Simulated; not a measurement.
# Sb2Ho6Fe, a composed functional: a self-consistent calculation at fixed positions

Program: an electronic-structure code (development build), plane waves with its own PAW datasets. The cell is strained, with displaced atoms. It was generated, and needn't be a real material.

## Input

Lengths are in Å, energies in eV and positions fractional. Keys for the starting density, mixing and convergence are left out.

```yaml
crystal:
  lattice:
    - [8.033473, 0.002305, -0.00249]
    - [-4.01474, 6.964984, -0.002735]
    - [-0.001275, -0.002353, 4.119504]
  atoms:
    - { symbol: Sb, position: [0.354212, 0.697917, 0.953179] }
    - { symbol: Sb, position: [0.659377, 0.330874, 0.008889] }
    - { symbol: Ho, position: [0.601684, 0.980131, 0.463144] }
    - { symbol: Ho, position: [0.418667, 0.402533, 0.515587] }
    - { symbol: Ho, position: [0.986355, 0.615185, 0.458442] }
    - { symbol: Fe, position: [0.043379, 0.00588, 0.486] }
    - { symbol: Ho, position: [0.22717, 0.998166, 0.977914] }
    - { symbol: Ho, position: [0.748272, 0.77331, 0.039127] }
    - { symbol: Ho, position: [0.995517, 0.238053, 0.978042] }
kpoints:
  mp_grid: { grid: [3, 3, 5], shift: [0.0, 0.0, 0.5] }
magnetization:
  spin_polarized: false
scf:
  occupations: { method: fermi_dirac }
  lower_state_search: "off"
hamiltonian:
  pseudopotentials: { kind: paw }
  xc:
    exchange: { pbe: { weight: 1.0, kappa: 0.479, mu: 0.1489 } }
    correlation: lyp
basis:
  ecutwfc: 420
```

## Result

- Free energy: -84541.3903 eV per cell, -9393.4878 eV per atom (its zero depends on the PAW datasets)
- Energy extrapolated to zero smearing: -84539.4651 eV per cell
- Valence electrons: 172
- k-points at the start of the run: 23
- Spin: not polarised

Electrons near each atom are the smooth valence density's integral over a sphere (radii in Å: Sb 1.40, Ho 1.40, Fe 1.40). The spheres may overlap, only waves up to 11 Å⁻¹ are summed, and the values aren't ionic charges.

| Atom | Electrons |
|---|---|
| Sb 1 | 13.37 |
| Sb 2 | 13.35 |
| Ho 3 | 19.06 |
| Ho 4 | 18.99 |
| Ho 5 | 18.99 |
| Fe 6 | 15.76 |
| Ho 7 | 19.22 |
| Ho 8 | 19.14 |
| Ho 9 | 19.03 |

Long-wave Fourier components of the smooth valence density, as its integral over the cell times exp(-iG·r), in electrons:

| h k l | d, Å | Re | Im |
|---|---|---|---|
| 0 1 0 | 6.966 | 16.5 | 4.56 |
| 1 0 0 | 6.961 | 7.67 | 1.01 |
| 1 -1 0 | 6.958 | 15.1 | -3.61 |
| 0 0 1 | 4.120 | 8.77 | -4.38 |
| 1 1 0 | 4.022 | 2.38 | -4.66 |
| 1 -2 0 | 4.020 | 3.87 | 10.1 |
| 2 -1 0 | 4.017 | -6.34 | -13.6 |
| 0 1 -1 | 3.548 | 0.03 | -0.48 |
| 1 0 -1 | 3.547 | -7.57 | 4.36 |
| 1 -1 1 | 3.545 | -2.54 | 7.37 |
| 1 -1 -1 | 3.545 | 3.29 | 5.44 |
| 0 1 1 | 3.544 | 12.4 | -4.11 |
| 1 0 1 | 3.543 | 15.1 | -0.72 |
| 0 2 0 | 3.483 | 6.32 | 6.88 |

This state isn't known to be the ground state.
